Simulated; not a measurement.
# Cu2Si2Dy2, PBE: a self-consistent calculation at fixed positions

Program: an electronic-structure code (development build), plane waves with its own PAW datasets. The cell matches entry 1542217 of the Crystallography Open Database, at 1.016 times its volume per atom.

## Input

Lengths are in Å, energies in eV and positions fractional. Keys for the starting density, mixing and convergence are left out.

```yaml
crystal:
  lattice:
    - [2.084242, 3.610012, 0.0]
    - [-2.084242, 3.610012, 0.0]
    - [0.0, 0.0, 7.456218]
  atoms:
    - { symbol: Cu, position: [0.3333, 0.3334, 0.25] }
    - { symbol: Cu, position: [0.6666, 0.6667, 0.75] }
    - { symbol: Si, position: [0.3333, 0.3334, 0.75] }
    - { symbol: Si, position: [0.6666, 0.6667, 0.25] }
    - { symbol: Dy, position: [0.0, 0.0, 0.0] }
    - { symbol: Dy, position: [0.0, 0.0, 0.5] }
kpoints:
  mp_grid: { grid: [5, 5, 3], shift: [0.0, 0.0, 0.0] }
magnetization:
  spin_polarized: false
scf:
  occupations: { method: fermi_dirac }
  lower_state_search: "off"
hamiltonian:
  pseudopotentials: { kind: paw }
  xc: pbe
basis:
  ecutwfc: 420
```

## Result

- Free energy: -35729.0714 eV per cell, -5954.8452 eV per atom (its zero depends on the PAW datasets)
- Energy extrapolated to zero smearing: -35728.3006 eV per cell
- Valence electrons: 86
- k-points at the start of the run: 18
- Spin: not polarised

Electrons near each atom are the smooth valence density's integral over a sphere (radii in Å: Cu 1.40, Si 1.40, Dy 1.40). The spheres may overlap, only waves up to 11 Å⁻¹ are summed, and the values aren't ionic charges.

| Atom | Electrons |
|---|---|
| Cu 1 | 18.78 |
| Cu 2 | 18.78 |
| Si 3 | 3.47 |
| Si 4 | 3.47 |
| Dy 5 | 17.93 |
| Dy 6 | 17.93 |

Long-wave Fourier components of the smooth valence density, as its integral over the cell times exp(-iG·r), in electrons:

| h k l | d, Å | Re | Im |
|---|---|---|---|
| 0 0 2 | 3.728 | -6.29 | 0.00 |
| 1 0 0 | 3.610 | 11.0 | -0.01 |
| 0 1 0 | 3.610 | 11.0 | 0.01 |
| 1 1 0 | 3.610 | 11.1 | 0.00 |
| 1 0 1 | 3.249 | -23.7 | -0.01 |
| 1 0 -1 | 3.249 | 23.7 | 0.01 |
| 0 1 1 | 3.249 | -23.7 | 0.01 |
| 0 1 -1 | 3.249 | 23.7 | -0.01 |
| 1 1 1 | 3.249 | 23.7 | 0.00 |
| 1 1 -1 | 3.249 | -23.7 | 0.00 |
| 0 1 2 | 2.593 | 36.7 | 0.00 |
| 0 1 -2 | 2.593 | 36.7 | 0.00 |
| 1 0 2 | 2.593 | 36.7 | 0.00 |
| 1 0 -2 | 2.593 | 36.7 | 0.00 |

This state isn't known to be the ground state.
